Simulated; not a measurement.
# S4Fe3, r2SCAN: a self-consistent calculation at fixed positions

Program: an electronic-structure code (development build), plane waves with its own PAW datasets. The cell is a crystal's, with a point defect. It was generated, and needn't be a real material.

## Input

Lengths are in Å, energies in eV and positions fractional. Keys for the starting density, mixing and convergence are left out.

```yaml
crystal:
  lattice:
    - [3.559001, -0.014532, 0.007116]
    - [-1.760113, 1.098693, 11.869584]
    - [-1.766915, -3.049178, -0.022533]
  atoms:
    - { symbol: S, position: [0.943203, 0.47799, 0.510967], spin: 0.0 }
    - { symbol: Fe, position: [0.866355, 0.263471, 0.46528], spin: 4.0 }
    - { symbol: Fe, position: [0.235591, 0.757243, 0.597018], spin: 4.0 }
    - { symbol: S, position: [0.490021, 0.885724, 0.29018], spin: 0.0 }
    - { symbol: S, position: [0.307683, 0.1086, 0.713137], spin: 0.0 }
    - { symbol: S, position: [0.274254, 0.360184, 0.127011], spin: 0.0 }
    - { symbol: Fe, position: [0.805676, 0.655262, 0.93935], spin: 4.0 }
kpoints:
  mp_grid: { grid: [6, 2, 6], shift: [0.5, 0.0, 0.5] }
magnetization:
  spin_polarized: true
scf:
  occupations: { method: fermi_dirac, width: 0.0387 }
hamiltonian:
  pseudopotentials: { kind: paw }
  xc: r2scan
basis:
  ecutwfc: 500
```

## Result

- Free energy: -17076.9282 eV per cell, -2439.5612 eV per atom (its zero depends on the PAW datasets)
- Energy extrapolated to zero smearing: -17076.9167 eV per cell
- Valence electrons: 72
- k-points at the start of the run: 36
- Spin: collinear
- Total spin moment of the cell: about 9.2 μB

Electrons near each atom are the smooth valence density's integral over a sphere (radii in Å: S 1.32, Fe 1.40). The spheres may overlap, only waves up to 11 Å⁻¹ are summed, and the values aren't ionic charges. The spin moments are the program's own, from other spheres that don't overlap.

| Atom | Electrons | Spin moment, μB |
|---|---|---|
| S 1 | 5.25 | -0.18 |
| Fe 2 | 15.40 | 3.19 |
| Fe 3 | 15.64 | 2.82 |
| S 4 | 5.14 | 0.07 |
| S 5 | 4.99 | 0.10 |
| S 6 | 5.54 | -0.08 |
| Fe 7 | 15.31 | 3.01 |

Long-wave Fourier components of the smooth valence density, as the integral over the cell of the density times exp(-iG·r), in electrons:

| h k l | d, Å | Re | Im |
|---|---|---|---|
| 0 1 0 | 11.866 | -9.83 | 7.96 |
| 0 2 0 | 5.933 | -28.5 | -3.62 |
| 0 3 0 | 3.955 | 10.2 | -1.15 |
| 1 -1 0 | 3.076 | -15.3 | -4.07 |
| 1 0 -1 | 3.056 | -11.1 | 6.48 |
| 0 0 1 | 3.042 | -11.9 | 6.61 |
| 1 0 0 | 3.040 | 11.1 | 3.47 |
| 0 1 -1 | 3.018 | 5.67 | 10.1 |
| 1 -1 -1 | 3.015 | 18.0 | -11.3 |
| 0 4 0 | 2.966 | 8.62 | 2.17 |
| 1 -2 0 | 2.919 | -17.3 | 3.37 |
| 1 1 -1 | 2.906 | -24.6 | 6.79 |
| 0 1 1 | 2.880 | -15.2 | 8.29 |
| 1 1 0 | 2.829 | 0.55 | -12.2 |

This state isn't known to be the ground state.
